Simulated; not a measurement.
# Eu2ClP, r2SCAN with spin-orbit coupling: a self-consistent calculation at fixed positions

Program: an electronic-structure code (development build), plane waves with its own PAW datasets. The cell is a known structure type with other elements put in, then strained and with its atoms displaced. It was generated, and needn't be a real material.

## Input

Lengths are in Å, energies in eV and positions fractional. Keys for the starting density, mixing and convergence are left out.

```yaml
crystal:
  lattice:
    - [2.122762, 3.721063, -0.00406]
    - [-2.129138, 3.724745, -0.01948]
    - [0.027797, -2.504561, 7.131409]
  atoms:
    - { symbol: Eu, position: [0.267014, 0.202544, 0.695018], spin: 7, spin_axis: [0.00368, -0.33136, 0.9435] }
    - { symbol: Eu, position: [0.812405, 0.685424, 0.283328], spin: 7, spin_axis: [0.00368, -0.33136, 0.9435] }
    - { symbol: Cl, position: [0.013709, 0.021422, 0.004611] }
    - { symbol: P, position: [0.49245, 0.482075, 0.488783] }
kpoints:
  mp_grid: { grid: [5, 5, 3], shift: [0.5, 0.5, 0.5] }
magnetization:
  noncollinear: true
  spin_orbit: true
scf:
  occupations: { method: methfessel_paxton, width: 0.0226 }
hamiltonian:
  pseudopotentials: { kind: paw_fr }
  xc: r2scan
basis:
  ecutwfc: 500
```

## Result

- Free energy: -19373.7182 eV per cell, -4843.4295 eV per atom (its zero depends on the PAW datasets)
- Energy extrapolated to zero smearing: -19373.7182 eV per cell
- Valence electrons: 46
- k-points at the start of the run: 75
- Spin: spinor wavefunctions
- Total spin moment of the cell: about (0.1, -4.6, 13.2) μB

Electrons near each atom are the smooth valence density's integral over a sphere (radii in Å: Eu 1.40, Cl 1.28, P 1.39). The spheres may overlap, only waves up to 11 Å⁻¹ are summed, and the values aren't ionic charges. The spin moments are the program's own, under a smooth weight round each atom that overlaps its neighbours', so an atom can show some of a neighbour's spin and they needn't add up to the total.

| Atom | Electrons | Spin moment (x, y, z), μB |
|---|---|---|
| Eu 1 | 14.84 | 0.02, -2.14, 6.10 |
| Eu 2 | 14.86 | 0.02, -2.13, 6.08 |
| Cl 3 | 6.23 | 0.00, 0.00, -0.01 |
| P 4 | 4.70 | 0.00, 0.02, -0.06 |

Long-wave Fourier components of the smooth valence density, as its integral over the cell times exp(-iG·r), in electrons:

| h k l | d, Å | Re | Im |
|---|---|---|---|
| 0 0 1 | 7.123 | -6.46 | -1.06 |
| 1 1 -1 | 3.671 | 5.92 | -0.98 |
| 1 0 0 | 3.638 | 4.83 | -1.33 |
| 0 1 0 | 3.635 | 0.56 | -1.31 |
| 0 0 2 | 3.562 | -11.8 | -2.48 |
| 1 1 0 | 3.509 | -15.1 | -2.79 |
| 0 1 -1 | 3.502 | -13.2 | -6.21 |
| 1 0 -1 | 3.484 | -13.9 | 6.51 |
| 1 1 -2 | 3.063 | 23.4 | -1.14 |
| 1 0 1 | 3.040 | 23.3 | -3.40 |
| 0 1 1 | 3.026 | 23.0 | 7.55 |
| 0 1 -2 | 2.808 | 11.9 | 2.04 |
| 1 1 1 | 2.799 | 8.04 | -0.05 |
| 1 0 -2 | 2.788 | 8.42 | -2.69 |

This state isn't known to be the ground state.
